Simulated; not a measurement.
# Ba2CaOsO6, r2SCAN: a self-consistent calculation at fixed positions

Program: an electronic-structure code (development build), plane waves with its own PAW datasets. The cell is a slab in vacuum. It was generated, and needn't be a real material.

## Input

Lengths are in Å, energies in eV and positions fractional. Keys for the starting density, mixing and convergence are left out.

```yaml
crystal:
  lattice:
    - [5.718365, 0.0, 0.0]
    - [2.830301, 4.970491, 0.0]
    - [0.0, 0.0, 20.46084712]
  atoms:
    - { symbol: Ba, position: [0.148694, 0.234994, 0.42749725] }
    - { symbol: Ba, position: [0.503894, 0.540564, 0.53145734] }
    - { symbol: Ca, position: [0.168361, 0.243039, 0.58457243] }
    - { symbol: Os, position: [0.869503, 0.902787, 0.47023977] }
    - { symbol: O, position: [0.995062, 0.079865, 0.52969005] }
    - { symbol: O, position: [0.233403, 0.647368, 0.42441078] }
    - { symbol: O, position: [0.733372, 0.746227, 0.42802132] }
    - { symbol: O, position: [0.548127, 0.047668, 0.53179341] }
    - { symbol: O, position: [0.639108, 0.228372, 0.41542757] }
    - { symbol: O, position: [0.003944, 0.552289, 0.52602801] }
kpoints:
  mp_grid: { grid: [4, 4, 1], shift: [0.0, 0.0, 0.0] }
magnetization:
  spin_polarized: false
scf:
  occupations: { method: fermi_dirac }
  lower_state_search: "off"
hamiltonian:
  pseudopotentials: { kind: paw }
  xc: r2scan
efield:
  axis: 3
  dipole_correction: true
basis:
  ecutwfc: 500
```

## Result

- Free energy: -28561.4964 eV per cell, -2856.1496 eV per atom (its zero depends on the PAW datasets)
- Energy extrapolated to zero smearing: -28561.3668 eV per cell
- Valence electrons: 82
- k-points at the start of the run: 10
- Spin: not polarised

Electrons near each atom are the smooth valence density's integral over a sphere (radii in Å: Ba 1.40, Ca 1.40, Os 1.40, O 0.95). The spheres may overlap, only waves up to 11 Å⁻¹ are summed, and the values aren't ionic charges.

| Atom | Electrons |
|---|---|
| Ba 1 | 7.42 |
| Ba 2 | 7.40 |
| Ca 3 | 9.15 |
| Os 4 | 15.79 |
| O 5 | 5.81 |
| O 6 | 5.57 |
| O 7 | 5.84 |
| O 8 | 5.70 |
| O 9 | 5.56 |
| O 10 | 5.77 |

Long-wave Fourier components of the smooth valence density, as its integral over the cell times exp(-iG·r), in electrons:

| h k l | d, Å | Re | Im |
|---|---|---|---|
| 0 0 1 | 20.461 | -75.7 | -5.53 |
| 0 0 2 | 10.230 | 58.9 | 9.38 |
| 0 0 3 | 6.820 | -36.6 | -10.1 |
| 0 0 4 | 5.115 | 14.7 | 7.52 |
| 0 1 0 | 4.971 | 7.18 | -3.31 |
| 1 0 0 | 4.969 | 11.9 | 3.38 |
| 1 1 0 | 4.944 | -5.85 | 12.1 |
| 0 1 1 | 4.830 | -2.88 | 1.22 |
| 0 1 -1 | 4.830 | -11.4 | 2.78 |
| 1 0 1 | 4.829 | -6.91 | -3.86 |
| 1 0 -1 | 4.829 | -15.7 | -4.23 |
| 1 1 1 | 4.806 | 10.8 | -14.6 |
| 1 1 -1 | 4.806 | -0.77 | -9.13 |
| 0 1 2 | 4.471 | -0.76 | 2.92 |

This state isn't known to be the ground state.
